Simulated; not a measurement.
# MnCl2, PBE0: a self-consistent calculation at fixed positions

Program: an electronic-structure code (development build), plane waves with its own PAW datasets. The cell is strained, with displaced atoms. It was generated, and needn't be a real material.

## Input

Lengths are in Å, energies in eV and positions fractional. Keys for the starting density, mixing and convergence are left out.

```yaml
crystal:
  lattice:
    - [3.691648, -0.11425, 0.081759]
    - [-1.944768, 3.239555, -0.015917]
    - [0.195129, -2.076078, 6.054305]
  atoms:
    - { symbol: Mn, position: [0.034408, 0.080431, 0.018244], spin: 4.5 }
    - { symbol: Cl, position: [0.374234, 0.540074, 0.748235] }
    - { symbol: Cl, position: [0.77503, 0.467154, 0.266277] }
kpoints:
  mp_grid: { grid: [4, 4, 2], shift: [0, 0, 0] }
magnetization:
  spin_polarized: true
scf:
  occupations: { method: gaussian, width: 0.0796 }
hamiltonian:
  pseudopotentials: { kind: paw }
  xc: pbe0
basis:
  ecutwfc: 420
```

## Result

The hybrid ran on the mesh above. Its free energy and density were then corrected to a 6×6×3 mesh, by adding the change that a PBE run showed between the two meshes.

- Free energy: -6063.2778 eV per cell, -2021.0926 eV per atom (its zero depends on the PAW datasets)
- Valence electrons: 29
- k-points at the start of the run: 20
- Spin: collinear
- Total spin moment of the cell: about 5.0 μB

Electrons near each atom are the smooth valence density's integral over a sphere (radii in Å: Mn 1.40, Cl 1.28). The spheres may overlap, only waves up to 11 Å⁻¹ are summed, and the values aren't ionic charges. The spin moments are the program's own, from other spheres that don't overlap.

| Atom | Electrons | Spin moment, μB |
|---|---|---|
| Mn 1 | 13.78 | 4.39 |
| Cl 2 | 6.23 | 0.07 |
| Cl 3 | 6.26 | 0.07 |

Long-wave Fourier components of the smooth valence density, as the integral over the cell of the density times exp(-iG·r), in electrons:

| h k l | d, Å | Re | Im |
|---|---|---|---|
| 0 0 1 | 6.066 | 12.5 | -1.45 |
| 1 -1 0 | 3.208 | 10.7 | 2.79 |
| 0 1 -1 | 3.121 | 11.8 | -3.95 |
| 1 -1 1 | 3.113 | 3.81 | 5.38 |
| 1 0 0 | 3.083 | 8.16 | -1.19 |
| 0 0 2 | 3.033 | 2.98 | -1.71 |
| 0 1 0 | 3.016 | 2.13 | -4.87 |
| 1 0 -1 | 2.897 | 4.32 | 1.58 |
| 1 -1 -1 | 2.622 | 13.9 | 1.56 |
| 1 0 1 | 2.620 | 13.7 | -5.74 |
| 0 1 -2 | 2.584 | 14.2 | -2.21 |
| 1 -1 2 | 2.473 | 9.10 | 0.58 |
| 0 1 1 | 2.414 | 6.31 | -5.16 |
| 1 0 -2 | 2.310 | 10.2 | -0.48 |

This state isn't known to be the ground state. The atoms' spin moments are those before the correction to the finer mesh.
